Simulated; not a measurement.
# Nd2NO3Al, PBE: a self-consistent calculation at fixed positions

Program: an electronic-structure code (development build), plane waves with its own PAW datasets. The cell matches entry 1530349 of the Crystallography Open Database, at 1.027 times its volume per atom.

## Input

Lengths are in Å, energies in eV and positions fractional. Keys for the starting density, mixing and convergence are left out.

```yaml
crystal:
  lattice:
    - [0.0, 3.738184, 0.0]
    - [3.738184, 0.0, 0.0]
    - [1.869092, 1.869092, -6.321845]
  atoms:
    - { symbol: Nd, position: [0.6517, 0.6517, 0.6966] }
    - { symbol: "N", position: [0.17, 0.17, 0.66] }
    - { symbol: O, position: [0.5086, 0.0086, 0.9828] }
    - { symbol: O, position: [0.0086, 0.5086, 0.9828] }
    - { symbol: Al, position: [0.0, 0.0, 0.0] }
    - { symbol: O, position: [0.8335, 0.8335, 0.333] }
    - { symbol: Nd, position: [0.3649, 0.3649, 0.2702] }
kpoints:
  mp_grid: { grid: [5, 5, 3], shift: [0.0, 0.0, 0.5] }
magnetization:
  spin_polarized: false
scf:
  occupations: { method: fermi_dirac }
  lower_state_search: "off"
hamiltonian:
  pseudopotentials: { kind: paw }
  xc: pbe
basis:
  ecutwfc: 420
```

## Result

- Free energy: -17293.5476 eV per cell, -2470.5068 eV per atom (its zero depends on the PAW datasets)
- Energy extrapolated to zero smearing: -17292.9944 eV per cell
- Valence electrons: 54
- k-points at the start of the run: 24
- Spin: not polarised

Electrons near each atom are the smooth valence density's integral over a sphere (radii in Å: Nd 1.40, N 1.02, O 0.95, Al 1.40). The spheres may overlap, only waves up to 11 Å⁻¹ are summed, and the values aren't ionic charges.

| Atom | Electrons |
|---|---|
| Nd 1 | 11.53 |
| N 2 | 4.74 |
| O 3 | 5.81 |
| O 4 | 5.81 |
| Al 5 | 3.74 |
| O 6 | 5.66 |
| Nd 7 | 11.54 |

Long-wave Fourier components of the smooth valence density, as its integral over the cell times exp(-iG·r), in electrons:

| h k l | d, Å | Re | Im |
|---|---|---|---|
| 0 0 1 | 6.322 | 2.71 | -0.20 |
| 0 1 0 | 3.585 | -4.66 | 1.28 |
| 0 1 1 | 3.585 | -4.66 | -1.28 |
| 1 0 0 | 3.585 | -4.66 | 1.28 |
| 1 0 1 | 3.585 | -4.66 | -1.28 |
| 0 0 2 | 3.161 | -6.38 | 0.07 |
| 0 1 2 | 2.797 | 3.44 | 1.47 |
| 0 1 -1 | 2.797 | 3.44 | -1.47 |
| 1 0 2 | 2.797 | 3.44 | 1.47 |
| 1 0 -1 | 2.797 | 3.44 | -1.47 |
| 1 1 1 | 2.643 | 10.2 | 0.00 |
| 1 -1 0 | 2.643 | 10.2 | 0.00 |
| 1 1 0 | 2.439 | -13.2 | 2.05 |
| 1 1 2 | 2.439 | -13.2 | -2.05 |

This state isn't known to be the ground state.
